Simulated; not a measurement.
# V2Zr2Si2, r2SCAN: a self-consistent calculation at fixed positions

Program: an electronic-structure code (development build), plane waves with its own PAW datasets. The cell is disordered. It was generated, and needn't be a real material.

## Input

Lengths are in Å, energies in eV and positions fractional. Keys for the starting density, mixing and convergence are left out.

```yaml
crystal:
  lattice:
    - [4.508474, 0.338155, -0.201672]
    - [-0.310439, 4.984629, 0.613785]
    - [-0.37706, 0.086981, 4.933743]
  atoms:
    - { symbol: V, position: [0.511491, 0.807461, 0.535836] }
    - { symbol: V, position: [0.00647, 0.526692, 0.510129] }
    - { symbol: Zr, position: [0.063335, 0.107968, 0.174707] }
    - { symbol: Zr, position: [0.519848, 0.265921, 0.799262] }
    - { symbol: Si, position: [0.576089, 0.315508, 0.296387] }
    - { symbol: Si, position: [0.594334, 0.763998, 0.052735] }
kpoints:
  mp_grid: { grid: [4, 4, 4], shift: [0.5, 0.5, 0.0] }
magnetization:
  spin_polarized: false
scf:
  occupations: { method: fermi_dirac }
  lower_state_search: "off"
hamiltonian:
  pseudopotentials: { kind: paw }
  xc: r2scan
basis:
  ecutwfc: 500
```

## Result

- Free energy: -15500.2087 eV per cell, -2583.3681 eV per atom (its zero depends on the PAW datasets)
- Energy extrapolated to zero smearing: -15500.1051 eV per cell
- Valence electrons: 58
- k-points at the start of the run: 32
- Spin: not polarised

Electrons near each atom are the smooth valence density's integral over a sphere (radii in Å: V 1.40, Zr 1.40, Si 1.40). The spheres may overlap, only waves up to 11 Å⁻¹ are summed, and the values aren't ionic charges.

| Atom | Electrons |
|---|---|
| V 1 | 12.29 |
| V 2 | 12.11 |
| Zr 3 | 10.19 |
| Zr 4 | 10.44 |
| Si 5 | 3.99 |
| Si 6 | 3.53 |

Long-wave Fourier components of the smooth valence density, as its integral over the cell times exp(-iG·r), in electrons:

| h k l | d, Å | Re | Im |
|---|---|---|---|
| 0 1 0 | 4.978 | -1.57 | -2.53 |
| 0 0 1 | 4.861 | -12.9 | 0.47 |
| 1 0 0 | 4.492 | -4.63 | 0.45 |
| 0 1 1 | 3.763 | 8.69 | -17.7 |
| 1 0 -1 | 3.519 | 2.12 | 11.5 |
| 1 1 0 | 3.377 | -7.56 | -5.85 |
| 1 -1 0 | 3.295 | -4.62 | 2.41 |
| 0 1 -1 | 3.250 | 8.19 | -7.21 |
| 1 0 1 | 3.116 | -2.41 | -11.5 |
| 1 -1 -1 | 2.998 | 8.89 | -0.27 |
| 1 1 1 | 2.783 | 4.18 | 1.39 |
| 1 1 -1 | 2.764 | 19.0 | 6.92 |
| 1 -1 1 | 2.519 | 15.0 | -11.0 |
| 0 2 0 | 2.489 | -3.20 | -0.69 |

This state isn't known to be the ground state.
